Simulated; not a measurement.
# MnBa2TeO6, PBE +U: a self-consistent calculation at fixed positions

Program: an electronic-structure code (development build), plane waves with its own PAW datasets. The cell matches entry 2002143 of the Crystallography Open Database, at 1.012 times its volume per atom.

## Input

Lengths are in Å, energies in eV and positions fractional. Keys for the starting density, mixing and convergence are left out.

```yaml
crystal:
  lattice:
    - [2.92033108, 1.68605066, 4.76731372]
    - [-2.92033108, 1.68605066, 4.76731372]
    - [0.0, -3.37211137, 4.76731372]
  atoms:
    - { symbol: Mn, position: [0.0, 0.0, 0.0] }
    - { symbol: Ba, position: [0.25004, 0.25004, 0.25004] }
    - { symbol: Ba, position: [0.74996, 0.74996, 0.74996] }
    - { symbol: Te, position: [0.5, 0.5, 0.5] }
    - { symbol: O, position: [0.7347, 0.7347, 0.2654] }
    - { symbol: O, position: [0.2654, 0.7347, 0.7347] }
    - { symbol: O, position: [0.7347, 0.2654, 0.7347] }
    - { symbol: O, position: [0.7346, 0.2653, 0.2653] }
    - { symbol: O, position: [0.2653, 0.2653, 0.7346] }
    - { symbol: O, position: [0.2653, 0.7346, 0.2653] }
kpoints:
  mp_grid: { grid: [4, 4, 4], shift: [0.0, 0.0, 0.0] }
magnetization:
  spin_polarized: true
scf:
  occupations: { method: fermi_dirac, width: 0.0505 }
hamiltonian:
  pseudopotentials: { kind: paw }
  xc: pbe
  hubbard:
    projectors: all-electron-ortho-atomic
    sites: [{ species: Mn, l: d, u_eff: 4.04 }]
basis:
  ecutwfc: 420
```

## Result

- Free energy: -26186.6621 eV per cell, -2618.6662 eV per atom (its zero depends on the PAW datasets)
- Energy extrapolated to zero smearing: -26186.6621 eV per cell
- Valence electrons: 87
- k-points at the start of the run: 13
- Spin: collinear
- Total spin moment of the cell: about 5.0 μB

Electrons near each atom are the smooth valence density's integral over a sphere (radii in Å: Mn 1.40, Ba 1.40, Te 1.40, O 0.95). The spheres may overlap, only waves up to 11 Å⁻¹ are summed, and the values aren't ionic charges. The spin moments are the program's own, from other spheres that don't overlap.

| Atom | Electrons | Spin moment, μB |
|---|---|---|
| Mn 1 | 14.03 | 4.24 |
| Ba 2 | 7.38 | 0.00 |
| Ba 3 | 7.38 | 0.00 |
| Te 4 | 15.29 | 0.02 |
| O 5 | 5.74 | 0.03 |
| O 6 | 5.74 | 0.03 |
| O 7 | 5.74 | 0.03 |
| O 8 | 5.74 | 0.03 |
| O 9 | 5.74 | 0.03 |
| O 10 | 5.74 | 0.03 |

Eigenvalues of the Hubbard occupation matrices (spin up; spin down):

- Mn 1 3d: 0.98 0.98 1.00 1.00 1.00; 0.04 0.04 0.04 0.08 0.08

Long-wave Fourier components of the smooth valence density, as its integral over the cell times exp(-iG·r), in electrons:

| h k l | d, Å | Re | Im |
|---|---|---|---|
| 0 0 1 | 4.769 | -2.87 | 0.00 |
| 0 1 0 | 4.769 | -2.87 | 0.00 |
| 1 0 0 | 4.769 | -2.87 | 0.00 |
| 1 1 1 | 4.767 | -2.83 | 0.00 |
| 0 1 1 | 4.130 | 23.1 | 0.00 |
| 1 0 1 | 4.130 | 23.1 | 0.00 |
| 1 1 0 | 4.130 | 23.1 | 0.00 |
| 0 1 -1 | 2.920 | 17.0 | 0.00 |
| 1 0 -1 | 2.920 | 17.0 | 0.00 |
| 1 -1 0 | 2.920 | 17.0 | 0.00 |
| 1 1 2 | 2.920 | 16.9 | 0.00 |
| 1 2 1 | 2.920 | 16.9 | 0.00 |
| 2 1 1 | 2.920 | 16.9 | 0.00 |
| 1 1 -1 | 2.490 | 2.15 | 0.00 |

This state isn't known to be the ground state.
